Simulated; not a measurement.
# O6Hg5F2C2Cu, PBE: a self-consistent calculation at fixed positions

Program: an electronic-structure code (development build), plane waves with its own PAW datasets. The cell is a crystal's, with a point defect. It was generated, and needn't be a real material.

## Input

Lengths are in Å, energies in eV and positions fractional. Keys for the starting density, mixing and convergence are left out.

```yaml
crystal:
  lattice:
    - [3.626359, 6.103033, 0.003135]
    - [-3.530152, 6.104172, 0.010573]
    - [-0.006011, 0.006533, 5.794811]
  atoms:
    - { symbol: O, position: [0.672916, 0.505123, 0.247608] }
    - { symbol: O, position: [0.325261, 0.4976, 0.751419] }
    - { symbol: O, position: [0.808241, 0.168818, 0.250769] }
    - { symbol: O, position: [0.185854, 0.823524, 0.753476] }
    - { symbol: O, position: [0.013749, 0.303441, 0.2543] }
    - { symbol: O, position: [0.985705, 0.695359, 0.747597] }
    - { symbol: Hg, position: [0.242841, 0.907079, 0.247037] }
    - { symbol: Hg, position: [0.753225, 0.088378, 0.754729] }
    - { symbol: Hg, position: [0.843851, 0.75371, 0.245428] }
    - { symbol: Hg, position: [0.165543, 0.25758, 0.754417] }
    - { symbol: F, position: [0.506219, 0.997044, 0.9969] }
    - { symbol: F, position: [0.503664, 0.998902, 0.504426] }
    - { symbol: C, position: [0.830962, 0.326446, 0.248862] }
    - { symbol: C, position: [0.17122, 0.674091, 0.753564] }
    - { symbol: Hg, position: [0.411554, 0.348015, 0.253639] }
    - { symbol: Cu, position: [0.594471, 0.655168, 0.753974] }
kpoints:
  mp_grid: { grid: [3, 3, 3], shift: [0.0, 0.0, 0.0] }
magnetization:
  spin_polarized: false
scf:
  occupations: { method: fermi_dirac }
  lower_state_search: "off"
hamiltonian:
  pseudopotentials: { kind: paw }
  xc: pbe
basis:
  ecutwfc: 420
```

## Result

- Free energy: -81201.7535 eV per cell, -5075.1096 eV per atom (its zero depends on the PAW datasets)
- Energy extrapolated to zero smearing: -81201.6748 eV per cell
- Valence electrons: 177
- k-points at the start of the run: 14
- Spin: not polarised

Electrons near each atom are the smooth valence density's integral over a sphere (radii in Å: O 0.95, Hg 1.40, F 0.96, C 1.06, Cu 1.40). The spheres may overlap, only waves up to 11 Å⁻¹ are summed, and the values aren't ionic charges.

| Atom | Electrons |
|---|---|
| O 1 | 6.03 |
| O 2 | 6.07 |
| O 3 | 6.06 |
| O 4 | 6.24 |
| O 5 | 5.99 |
| O 6 | 5.96 |
| Hg 7 | 18.33 |
| Hg 8 | 18.35 |
| Hg 9 | 18.31 |
| Hg 10 | 18.34 |
| F 11 | 6.60 |
| F 12 | 6.60 |
| C 13 | 6.96 |
| C 14 | 7.45 |
| Hg 15 | 18.32 |
| Cu 16 | 17.76 |

Long-wave Fourier components of the smooth valence density, as its integral over the cell times exp(-iG·r), in electrons:

| h k l | d, Å | Re | Im |
|---|---|---|---|
| 1 0 0 | 6.195 | -9.45 | 0.43 |
| 0 1 0 | 6.153 | 9.66 | 1.00 |
| 1 1 0 | 6.104 | -7.03 | 3.10 |
| 0 0 1 | 5.795 | 1.94 | 0.45 |
| 1 0 -1 | 4.233 | -0.47 | 2.17 |
| 1 0 1 | 4.230 | 0.97 | -1.06 |
| 0 1 1 | 4.225 | -1.52 | -0.14 |
| 0 1 -1 | 4.212 | 2.61 | 1.85 |
| 1 1 1 | 4.207 | 0.05 | -3.29 |
| 1 1 -1 | 4.198 | -0.17 | 2.34 |
| 1 -1 0 | 3.578 | 16.1 | 1.16 |
| 2 1 0 | 3.549 | -12.3 | 1.48 |
| 1 2 0 | 3.526 | 13.2 | 2.86 |
| 2 0 0 | 3.097 | -19.3 | -3.08 |

This state isn't known to be the ground state.
